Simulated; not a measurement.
# LiPtGa2, HSE06: a self-consistent calculation at fixed positions

Program: an electronic-structure code (development build), plane waves with its own PAW datasets. The cell is strained, with displaced atoms. It was generated, and needn't be a real material.

## Input

Lengths are in Å, energies in eV and positions fractional. Keys for the starting density, mixing and convergence are left out.

```yaml
crystal:
  lattice:
    - [-0.000909, 3.054938, 3.065888]
    - [3.092081, 0.005748, 3.05923]
    - [3.112872, 3.069071, -0.015042]
  atoms:
    - { symbol: Li, position: [0.982491, 0.980669, 0.018769] }
    - { symbol: Pt, position: [0.440663, 0.524536, 0.518129] }
    - { symbol: Ga, position: [0.252507, 0.210715, 0.270739] }
    - { symbol: Ga, position: [0.764045, 0.679028, 0.741649] }
kpoints:
  mp_grid: { grid: [3, 3, 3], shift: [0, 0, 0] }
magnetization:
  spin_polarized: false
scf:
  occupations: { method: methfessel_paxton, width: 0.0201 }
hamiltonian:
  pseudopotentials: { kind: paw }
  xc: hse06
basis:
  ecutwfc: 420
```

## Result

The hybrid ran on the mesh above. Its free energy and density were then corrected to a 5×5×5 mesh, by adding the change that a PBE run showed between the two meshes.

- Free energy: -20299.2313 eV per cell, -5074.8078 eV per atom (its zero depends on the PAW datasets)
- Valence electrons: 47
- k-points at the start of the run: 14
- Spin: not polarised

Electrons near each atom are the smooth valence density's integral over a sphere (radii in Å: Li 1.40, Pt 1.40, Ga 1.40). The spheres may overlap, only waves up to 11 Å⁻¹ are summed, and the values aren't ionic charges.

| Atom | Electrons |
|---|---|
| Li 1 | 3.01 |
| Pt 2 | 17.22 |
| Ga 3 | 12.15 |
| Ga 4 | 12.19 |

Long-wave Fourier components of the smooth valence density, as its integral over the cell times exp(-iG·r), in electrons:

| h k l | d, Å | Re | Im |
|---|---|---|---|
| 0 0 1 | 3.572 | -12.2 | 1.26 |
| 1 0 0 | 3.551 | -8.89 | -4.41 |
| 1 1 1 | 3.549 | -7.47 | -0.30 |
| 0 1 0 | 3.541 | -12.1 | 1.54 |
| 0 1 1 | 3.103 | -4.56 | -8.49 |
| 1 1 0 | 3.070 | -4.83 | -2.48 |
| 1 0 1 | 3.059 | -5.63 | 4.51 |
| 1 0 -1 | 2.190 | 22.7 | 3.58 |
| 1 1 2 | 2.185 | 22.8 | 3.01 |
| 1 2 1 | 2.175 | 20.5 | 8.10 |
| 1 -1 0 | 2.171 | 21.2 | -2.07 |
| 0 1 -1 | 2.170 | 22.4 | 5.63 |
| 2 1 1 | 2.164 | 22.2 | 6.58 |
| 0 1 2 | 1.874 | -0.17 | 2.95 |

This state isn't known to be the ground state.
